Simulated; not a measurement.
# Th2Mg4, PBE: a self-consistent calculation at fixed positions

Program: an electronic-structure code (development build), plane waves with its own PAW datasets. The cell is strained, with displaced atoms. It was generated, and needn't be a real material.

## Input

Lengths are in Å, energies in eV and positions fractional. Keys for the starting density, mixing and convergence are left out.

```yaml
crystal:
  lattice:
    - [-0.009132, 4.270934, 4.249591]
    - [4.380861, -0.067307, 4.307766]
    - [4.359224, 4.307471, -0.045669]
  atoms:
    - { symbol: Th, position: [0.027031, 0.025011, 0.014909] }
    - { symbol: Th, position: [0.160483, 0.266745, 0.267499] }
    - { symbol: Mg, position: [0.643247, 0.662132, 0.625623] }
    - { symbol: Mg, position: [0.137065, 0.652481, 0.609687] }
    - { symbol: Mg, position: [0.609448, 0.607687, 0.09519] }
    - { symbol: Mg, position: [0.653413, 0.115153, 0.657223] }
kpoints:
  mp_grid: { grid: [4, 4, 4], shift: [0.5, 0.0, 0.0] }
magnetization:
  spin_polarized: false
scf:
  occupations: { method: fermi_dirac }
  lower_state_search: "off"
hamiltonian:
  pseudopotentials: { kind: paw }
  xc: pbe
basis:
  ecutwfc: 420
```

## Result

- Free energy: -34161.6538 eV per cell, -5693.6090 eV per atom (its zero depends on the PAW datasets)
- Energy extrapolated to zero smearing: -34161.5610 eV per cell
- Valence electrons: 64
- k-points at the start of the run: 32
- Spin: not polarised

Electrons near each atom are the smooth valence density's integral over a sphere (radii in Å: Th 1.40, Mg 1.40). The spheres may overlap, only waves up to 11 Å⁻¹ are summed, and the values aren't ionic charges.

| Atom | Electrons |
|---|---|
| Th 1 | 8.53 |
| Th 2 | 8.54 |
| Mg 3 | 8.97 |
| Mg 4 | 8.97 |
| Mg 5 | 9.02 |
| Mg 6 | 9.00 |

Long-wave Fourier components of the smooth valence density, as its integral over the cell times exp(-iG·r), in electrons:

| h k l | d, Å | Re | Im |
|---|---|---|---|
| 0 1 0 | 5.060 | -2.84 | 5.10 |
| 0 0 1 | 5.027 | -3.46 | 5.49 |
| 1 0 0 | 4.969 | 0.45 | 4.92 |
| 1 1 1 | 4.955 | -5.78 | -9.28 |
| 0 1 1 | 4.375 | -3.90 | -0.46 |
| 1 0 1 | 4.322 | -6.10 | -4.44 |
| 1 1 0 | 4.301 | 2.24 | -4.81 |
| 0 1 -1 | 3.086 | 7.67 | -5.09 |
| 1 -1 0 | 3.085 | 7.17 | 4.19 |
| 1 2 1 | 3.071 | 7.07 | 5.81 |
| 1 1 2 | 3.064 | 7.68 | -6.39 |
| 1 0 -1 | 3.063 | 6.93 | 3.34 |
| 2 1 1 | 3.012 | 4.51 | 5.60 |
| 0 2 1 | 2.644 | 18.0 | 5.18 |

This state isn't known to be the ground state.
